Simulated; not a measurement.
# CsSO3, HSE06 with spin-orbit coupling: a self-consistent calculation at fixed positions

Program: an electronic-structure code (development build), plane waves with its own PAW datasets. The cell is a known structure type with other elements put in, then strained and with its atoms displaced. It was generated, and needn't be a real material.

## Input

Lengths are in Å, energies in eV and positions fractional. Keys for the starting density, mixing and convergence are left out.

```yaml
crystal:
  lattice:
    - [3.185335, 1.880192, 2.783376]
    - [-3.175883, 1.863638, 2.7835]
    - [-0.00961, -3.661411, 2.727887]
  atoms:
    - { symbol: Cs, position: [0.990341, 0.004435, 0.005287] }
    - { symbol: S, position: [0.461533, 0.464687, 0.460422] }
    - { symbol: O, position: [0.523981, 0.153868, 0.528653] }
    - { symbol: O, position: [0.515758, 0.514879, 0.149618] }
    - { symbol: O, position: [0.147002, 0.514376, 0.531504] }
kpoints:
  mp_grid: { grid: [2, 2, 2], shift: [0, 0, 0] }
magnetization:
  noncollinear: true
  spin_orbit: true
scf:
  occupations: { method: fermi_dirac }
hamiltonian:
  pseudopotentials: { kind: paw_fr }
  xc: hse06
basis:
  ecutwfc: 420
```

## Result

The hybrid ran on the mesh above. Its free energy and density were then corrected to a 4×4×4 mesh, by adding the change that a PBE run showed between the two meshes.

- Free energy: -8277.0858 eV per cell, -1655.4172 eV per atom (its zero depends on the PAW datasets)
- Valence electrons: 33
- k-points at the start of the run: 8
- Spin: spinor wavefunctions, with every site's spin moment under 0.01 μB

Electrons near each atom are the smooth valence density's integral over a sphere (radii in Å: Cs 1.40, S 1.32, O 0.95). The spheres may overlap, only waves up to 11 Å⁻¹ are summed, and the values aren't ionic charges.

| Atom | Electrons |
|---|---|
| Cs 1 | 6.69 |
| S 2 | 8.94 |
| O 3 | 5.92 |
| O 4 | 5.95 |
| O 5 | 5.89 |

Long-wave Fourier components of the smooth valence density, as its integral over the cell times exp(-iG·r), in electrons:

| h k l | d, Å | Re | Im |
|---|---|---|---|
| 1 0 0 | 4.620 | -5.74 | -3.51 |
| 0 1 0 | 4.606 | -5.98 | -4.40 |
| 0 0 1 | 4.561 | -5.71 | -3.38 |
| 1 1 0 | 3.350 | 6.19 | 8.77 |
| 0 1 1 | 3.301 | 6.14 | 8.01 |
| 1 0 1 | 3.296 | 5.96 | 8.13 |
| 1 0 -1 | 3.198 | 3.92 | 0.05 |
| 0 1 -1 | 3.184 | 4.08 | 0.26 |
| 1 -1 0 | 3.181 | 4.14 | 0.38 |
| 1 1 1 | 2.764 | 5.41 | -13.2 |
| 1 1 -1 | 2.640 | 8.66 | -3.72 |
| 1 -1 -1 | 2.614 | 8.29 | 4.91 |
| 1 -1 1 | 2.603 | 8.12 | -4.67 |
| 2 0 0 | 2.310 | 8.48 | -4.62 |

A later search on this cell and these settings reached a lower state, so the state above isn't the ground state.
